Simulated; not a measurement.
# HoPt3, r2SCAN: a self-consistent calculation at fixed positions

Program: an electronic-structure code (development build), plane waves with its own PAW datasets. The cell is a slab in vacuum. It was generated, and needn't be a real material.

## Input

Lengths are in Å, energies in eV and positions fractional. Keys for the starting density, mixing and convergence are left out.

```yaml
crystal:
  lattice:
    - [4.110303, 0.0, 0.0]
    - [-0.050073, -5.699476, 0.0]
    - [0.0, 0.0, 18.62615202]
  atoms:
    - { symbol: Ho, position: [0.07985, 0.595785, 0.54365239] }
    - { symbol: Pt, position: [0.960589, 0.080307, 0.53113627] }
    - { symbol: Pt, position: [0.525185, 0.402287, 0.46774338] }
    - { symbol: Pt, position: [0.543999, 0.83674, 0.45634761] }
kpoints:
  mp_grid: { grid: [5, 3, 1], shift: [0.0, 0.0, 0.0] }
magnetization:
  spin_polarized: false
scf:
  occupations: { method: fermi_dirac, width: 0.0127 }
  lower_state_search: standard
hamiltonian:
  pseudopotentials: { kind: paw }
  xc: r2scan
efield:
  axis: 3
  dipole_correction: true
basis:
  ecutwfc: 500
```

## Result

- Free energy: -48935.8328 eV per cell, -12233.9582 eV per atom (its zero depends on the PAW datasets)
- Energy extrapolated to zero smearing: -48935.8193 eV per cell
- Valence electrons: 75
- k-points at the start of the run: 8
- Spin: not polarised

Electrons near each atom are the smooth valence density's integral over a sphere (radii in Å: Ho 1.40, Pt 1.40). The spheres may overlap, only waves up to 11 Å⁻¹ are summed, and the values aren't ionic charges.

| Atom | Electrons |
|---|---|
| Ho 1 | 19.01 |
| Pt 2 | 16.85 |
| Pt 3 | 16.98 |
| Pt 4 | 16.90 |

Long-wave Fourier components of the smooth valence density, as its integral over the cell times exp(-iG·r), in electrons:

| h k l | d, Å | Re | Im |
|---|---|---|---|
| 0 0 1 | 18.626 | -71.8 | 0.59 |
| 0 0 2 | 9.313 | 62.9 | -1.16 |
| 0 0 3 | 6.209 | -49.8 | 1.68 |
| 0 1 0 | 5.699 | -5.77 | 6.94 |
| 0 1 1 | 5.450 | 6.11 | -7.18 |
| 0 1 -1 | 5.450 | 4.93 | -5.55 |
| 0 1 2 | 4.861 | -5.81 | 6.20 |
| 0 1 -2 | 4.861 | -3.79 | 3.28 |
| 0 0 4 | 4.657 | 34.8 | -2.16 |
| 0 1 3 | 4.199 | 4.82 | -4.15 |
| 0 1 -3 | 4.199 | 2.52 | -0.61 |
| 1 0 0 | 4.110 | 0.82 | 1.53 |
| 1 0 1 | 4.014 | 1.96 | 10.9 |
| 1 0 -1 | 4.014 | -3.59 | -13.9 |

This state isn't known to be the ground state.
